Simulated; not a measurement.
# SbCoAg, r2SCAN: a self-consistent calculation at fixed positions

Program: an electronic-structure code (development build), plane waves with its own PAW datasets. The cell is a known structure type with other elements put in, then strained and with its atoms displaced. It was generated, and needn't be a real material.

## Input

Lengths are in Å, energies in eV and positions fractional. Keys for the starting density, mixing and convergence are left out.

```yaml
crystal:
  lattice:
    - [-0.006292, 3.116374, 3.120917]
    - [3.110697, -0.006467, 3.121092]
    - [3.099946, 3.105797, 0.004285]
  atoms:
    - { symbol: Sb, position: [0.983036, 0.999507, 0.971528] }
    - { symbol: Co, position: [0.525062, 0.460813, 0.528826] }
    - { symbol: Ag, position: [0.245206, 0.240887, 0.249428] }
kpoints:
  mp_grid: { grid: [5, 5, 5], shift: [0.5, 0.5, 0.0] }
magnetization:
  spin_polarized: false
scf:
  occupations: { method: cold, width: 0.0128 }
  lower_state_search: "off"
hamiltonian:
  pseudopotentials: { kind: paw }
  xc: r2scan
basis:
  ecutwfc: 500
```

## Result

- Free energy: -19232.1482 eV per cell, -6410.7161 eV per atom (its zero depends on the PAW datasets)
- Energy extrapolated to zero smearing: -19232.1482 eV per cell
- Valence electrons: 51
- k-points at the start of the run: 63
- Spin: not polarised

Electrons near each atom are the smooth valence density's integral over a sphere (radii in Å: Sb 1.40, Co 1.39, Ag 1.40). The spheres may overlap, only waves up to 11 Å⁻¹ are summed, and the values aren't ionic charges.

| Atom | Electrons |
|---|---|
| Sb 1 | 13.14 |
| Co 2 | 16.30 |
| Ag 3 | 18.35 |

Long-wave Fourier components of the smooth valence density, as its integral over the cell times exp(-iG·r), in electrons:

| h k l | d, Å | Re | Im |
|---|---|---|---|
| 0 1 0 | 3.602 | -2.33 | -17.4 |
| 1 0 0 | 3.602 | -3.02 | -10.9 |
| 1 1 1 | 3.592 | -5.19 | 18.2 |
| 0 0 1 | 3.586 | -3.45 | -9.81 |
| 1 1 0 | 3.119 | 8.95 | 1.00 |
| 1 0 1 | 3.114 | 7.89 | -2.19 |
| 0 1 1 | 3.108 | 8.83 | 1.69 |
| 1 -1 0 | 2.206 | 25.5 | -3.70 |
| 2 1 1 | 2.205 | 25.5 | 1.05 |
| 1 2 1 | 2.203 | 25.9 | 4.87 |
| 0 1 -1 | 2.202 | 25.3 | 3.71 |
| 1 0 -1 | 2.200 | 26.3 | 0.03 |
| 1 1 2 | 2.194 | 25.1 | 0.97 |
| 2 0 1 | 1.881 | -3.51 | 14.0 |

This state isn't known to be the ground state.
